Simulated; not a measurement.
# LaBrBi2O4, PBEsol with spin-orbit coupling: a self-consistent calculation at fixed positions

Program: an electronic-structure code (development build), plane waves with its own PAW datasets. The cell is a known structure type with other elements put in, at an estimated volume. It was generated, and needn't be a real material.

## Input

Lengths are in Å, energies in eV and positions fractional. Keys for the starting density, mixing and convergence are left out.

```yaml
crystal:
  lattice:
    - [3.898375, 0.0, 0.0]
    - [0.0, 3.898375, 0.0]
    - [0.0, 0.0, 9.205432]
  atoms:
    - { symbol: La, position: [0.0, 0.0, 0.0] }
    - { symbol: Br, position: [0.0, 0.0, 0.5] }
    - { symbol: Bi, position: [0.5, 0.5, 0.7277] }
    - { symbol: Bi, position: [0.5, 0.5, 0.2723] }
    - { symbol: O, position: [0.5, 0.0, 0.85] }
    - { symbol: O, position: [0.0, 0.5, 0.85] }
    - { symbol: O, position: [0.5, 0.0, 0.15] }
    - { symbol: O, position: [0.0, 0.5, 0.15] }
kpoints:
  mp_grid: { grid: [5, 5, 2], shift: [0.5, 0.5, 0.5] }
magnetization:
  noncollinear: true
  spin_orbit: true
scf:
  occupations: { method: fermi_dirac, width: 0.0161 }
hamiltonian:
  pseudopotentials: { kind: paw_fr }
  xc: pbesol
basis:
  ecutwfc: 420
```

## Result

- Free energy: -35717.1362 eV per cell, -4464.6420 eV per atom (its zero depends on the PAW datasets)
- Energy extrapolated to zero smearing: -35717.1362 eV per cell
- Valence electrons: 72
- k-points at the start of the run: 6
- Spin: spinor wavefunctions, with every site's spin moment under 0.01 μB

Electrons near each atom are the smooth valence density's integral over a sphere (radii in Å: La 1.40, Br 1.40, Bi 1.40, O 0.95). The spheres may overlap, only waves up to 11 Å⁻¹ are summed, and the values aren't ionic charges.

| Atom | Electrons |
|---|---|
| La 1 | 8.47 |
| Br 2 | 6.04 |
| Bi 3 | 12.75 |
| Bi 4 | 12.75 |
| O 5 | 5.68 |
| O 6 | 5.68 |
| O 7 | 5.68 |
| O 8 | 5.68 |

Long-wave Fourier components of the smooth valence density, as its integral over the cell times exp(-iG·r), in electrons:

| h k l | d, Å | Re | Im |
|---|---|---|---|
| 0 0 1 | 9.205 | 13.2 | 0.00 |
| 0 0 2 | 4.603 | -15.9 | 0.00 |
| 0 1 0 | 3.898 | -9.45 | 0.00 |
| 1 0 0 | 3.898 | -9.45 | 0.00 |
| 0 1 1 | 3.590 | 4.29 | 0.00 |
| 0 1 -1 | 3.590 | 4.29 | 0.00 |
| 1 0 1 | 3.590 | 4.29 | 0.00 |
| 1 0 -1 | 3.590 | 4.29 | 0.00 |
| 0 0 3 | 3.068 | -9.53 | 0.00 |
| 0 1 2 | 2.975 | 21.8 | 0.00 |
| 0 1 -2 | 2.975 | 21.8 | 0.00 |
| 1 0 2 | 2.975 | 21.8 | 0.00 |
| 1 0 -2 | 2.975 | 21.8 | 0.00 |
| 1 1 0 | 2.757 | 3.16 | 0.00 |

This state isn't known to be the ground state.
